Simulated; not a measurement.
# RbF3V, r2SCAN +U: a self-consistent calculation at fixed positions

Program: an electronic-structure code (development build), plane waves with its own PAW datasets. The cell is strained, with displaced atoms. It was generated, and needn't be a real material.

## Input

Lengths are in Å, energies in eV and positions fractional. Keys for the starting density, mixing and convergence are left out.

```yaml
crystal:
  lattice:
    - [4.212657, -0.022444, 0.012659]
    - [-0.022444, 4.082986, -0.056954]
    - [0.012659, -0.056954, 4.146227]
  atoms:
    - { symbol: Rb, position: [0.946926, 0.990729, 0.005575] }
    - { symbol: F, position: [0.527586, 0.467929, 0.954848] }
    - { symbol: F, position: [0.956153, 0.482848, 0.542161] }
    - { symbol: F, position: [0.513589, 0.991479, 0.484931] }
    - { symbol: V, position: [0.501669, 0.459976, 0.509366] }
kpoints:
  mp_grid: { grid: [4, 5, 4], shift: [0.0, 0.0, 0.5] }
magnetization:
  spin_polarized: true
scf:
  occupations: { method: gaussian, width: 0.2741 }
hamiltonian:
  pseudopotentials: { kind: paw }
  xc: r2scan
  hubbard:
    projectors: all-electron-ortho-atomic
    sites: [{ species: V, l: d, u_eff: 3.71 }]
basis:
  ecutwfc: 500
```

## Result

- Free energy: -8629.2638 eV per cell, -1725.8528 eV per atom (its zero depends on the PAW datasets)
- Energy extrapolated to zero smearing: -8629.2638 eV per cell
- Valence electrons: 43
- k-points at the start of the run: 40
- Spin: collinear
- Total spin moment of the cell: about 3.0 μB

Electrons near each atom are the smooth valence density's integral over a sphere (radii in Å: Rb 1.40, F 0.96, V 1.40). The spheres may overlap, only waves up to 11 Å⁻¹ are summed, and the values aren't ionic charges. The spin moments are the program's own, from other spheres that don't overlap.

| Atom | Electrons | Spin moment, μB |
|---|---|---|
| Rb 1 | 7.51 | 0.00 |
| F 2 | 6.82 | 0.03 |
| F 3 | 6.79 | 0.02 |
| F 4 | 6.81 | 0.03 |
| V 5 | 12.68 | 2.06 |

Eigenvalues of the Hubbard occupation matrices (spin up; spin down):

- V 5 3d: 0.10 0.11 0.99 1.00 1.00; 0.04 0.04 0.04 0.09 0.10

Long-wave Fourier components of the smooth valence density, as its integral over the cell times exp(-iG·r), in electrons:

| h k l | d, Å | Re | Im |
|---|---|---|---|
| 1 0 0 | 4.212 | -10.9 | 5.37 |
| 0 0 1 | 4.145 | -10.4 | 3.20 |
| 0 1 0 | 4.082 | -9.96 | -3.72 |
| 1 0 1 | 2.963 | 6.75 | 0.00 |
| 0 1 -1 | 2.949 | 6.10 | 5.61 |
| 1 -1 0 | 2.947 | 6.18 | -3.23 |
| 1 0 -1 | 2.946 | 7.84 | 0.48 |
| 1 1 0 | 2.916 | 6.65 | 1.78 |
| 0 1 1 | 2.869 | 7.12 | -2.53 |
| 1 -1 1 | 2.430 | 10.6 | 1.87 |
| 1 1 -1 | 2.403 | 9.09 | 0.17 |
| 1 -1 -1 | 2.375 | 8.52 | 0.28 |
| 1 1 1 | 2.367 | 9.68 | 2.03 |
| 2 0 0 | 2.106 | 19.7 | 1.28 |

This state isn't known to be the ground state.
